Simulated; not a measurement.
# Cl4Be2Ag2Se4Al2, r2SCAN: a self-consistent calculation at fixed positions

Program: an electronic-structure code (development build), plane waves with its own PAW datasets. The cell is a stack of two films. It was generated, and needn't be a real material.

## Input

Lengths are in Å, energies in eV and positions fractional. Keys for the starting density, mixing and convergence are left out.

```yaml
crystal:
  lattice:
    - [6.281926, -0.13849, -0.101925]
    - [0.144486, -6.305476, 0.006538]
    - [-0.133292, -0.009906, 8.756983]
  atoms:
    - { symbol: Cl, position: [0.591206, 0.243824, 0.196647] }
    - { symbol: Cl, position: [0.397003, 0.831172, 0.173918] }
    - { symbol: Cl, position: [0.850793, 0.782904, 0.214565] }
    - { symbol: Cl, position: [0.13713, 0.269276, 0.159967] }
    - { symbol: Be, position: [0.373943, 0.125121, 0.092636] }
    - { symbol: Be, position: [0.62738, 0.925349, 0.284447] }
    - { symbol: Ag, position: [0.046075, 0.241306, 0.61558] }
    - { symbol: Ag, position: [0.561373, 0.243508, 0.885854] }
    - { symbol: Se, position: [0.320402, 0.490983, 0.484517] }
    - { symbol: Se, position: [0.322137, 0.98829, 0.750713] }
    - { symbol: Se, position: [0.788842, 0.999807, 0.487194] }
    - { symbol: Se, position: [0.807939, 0.498488, 0.757425] }
    - { symbol: Al, position: [0.575431, 0.738444, 0.623118] }
    - { symbol: Al, position: [0.049613, 0.73989, 0.898642] }
kpoints:
  mp_grid: { grid: [3, 3, 2], shift: [0.0, 0.0, 0.0] }
magnetization:
  spin_polarized: false
scf:
  occupations: { method: fermi_dirac }
  lower_state_search: "off"
hamiltonian:
  pseudopotentials: { kind: paw }
  xc: r2scan
basis:
  ecutwfc: 500
```

## Result

- Free energy: -42728.5288 eV per cell, -3052.0378 eV per atom (its zero depends on the PAW datasets)
- Energy extrapolated to zero smearing: -42728.4579 eV per cell
- Valence electrons: 140
- k-points at the start of the run: 10
- Spin: not polarised

Electrons near each atom are the smooth valence density's integral over a sphere (radii in Å: Cl 1.28, Be 1.31, Ag 1.40, Se 1.40, Al 1.40). The spheres may overlap, only waves up to 11 Å⁻¹ are summed, and the values aren't ionic charges.

| Atom | Electrons |
|---|---|
| Cl 1 | 6.41 |
| Cl 2 | 6.43 |
| Cl 3 | 6.36 |
| Cl 4 | 6.33 |
| Be 5 | 3.29 |
| Be 6 | 3.40 |
| Ag 7 | 18.12 |
| Ag 8 | 18.05 |
| Se 9 | 14.87 |
| Se 10 | 15.06 |
| Se 11 | 15.15 |
| Se 12 | 15.21 |
| Al 13 | 2.07 |
| Al 14 | 1.60 |

Long-wave Fourier components of the smooth valence density, as its integral over the cell times exp(-iG·r), in electrons:

| h k l | d, Å | Re | Im |
|---|---|---|---|
| 0 0 1 | 8.754 | -18.3 | 28.1 |
| 0 1 0 | 6.301 | 7.20 | -31.4 |
| 1 0 0 | 6.275 | -7.56 | 3.18 |
| 1 0 -1 | 5.178 | -18.8 | 1.39 |
| 0 1 1 | 5.122 | 19.3 | -5.14 |
| 0 1 -1 | 5.106 | -17.3 | 2.10 |
| 1 0 1 | 5.025 | -20.1 | 6.88 |
| 1 1 0 | 4.550 | -6.53 | 0.70 |
| 0 0 2 | 4.377 | -10.2 | -9.06 |
| 1 -1 0 | 4.349 | -2.53 | 0.63 |
| 1 1 -1 | 4.071 | -31.4 | 0.33 |
| 1 1 1 | 4.003 | 23.9 | -7.64 |
| 1 -1 -1 | 3.933 | -41.9 | -32.8 |
| 1 -1 1 | 3.858 | 5.25 | -57.5 |

This state isn't known to be the ground state.
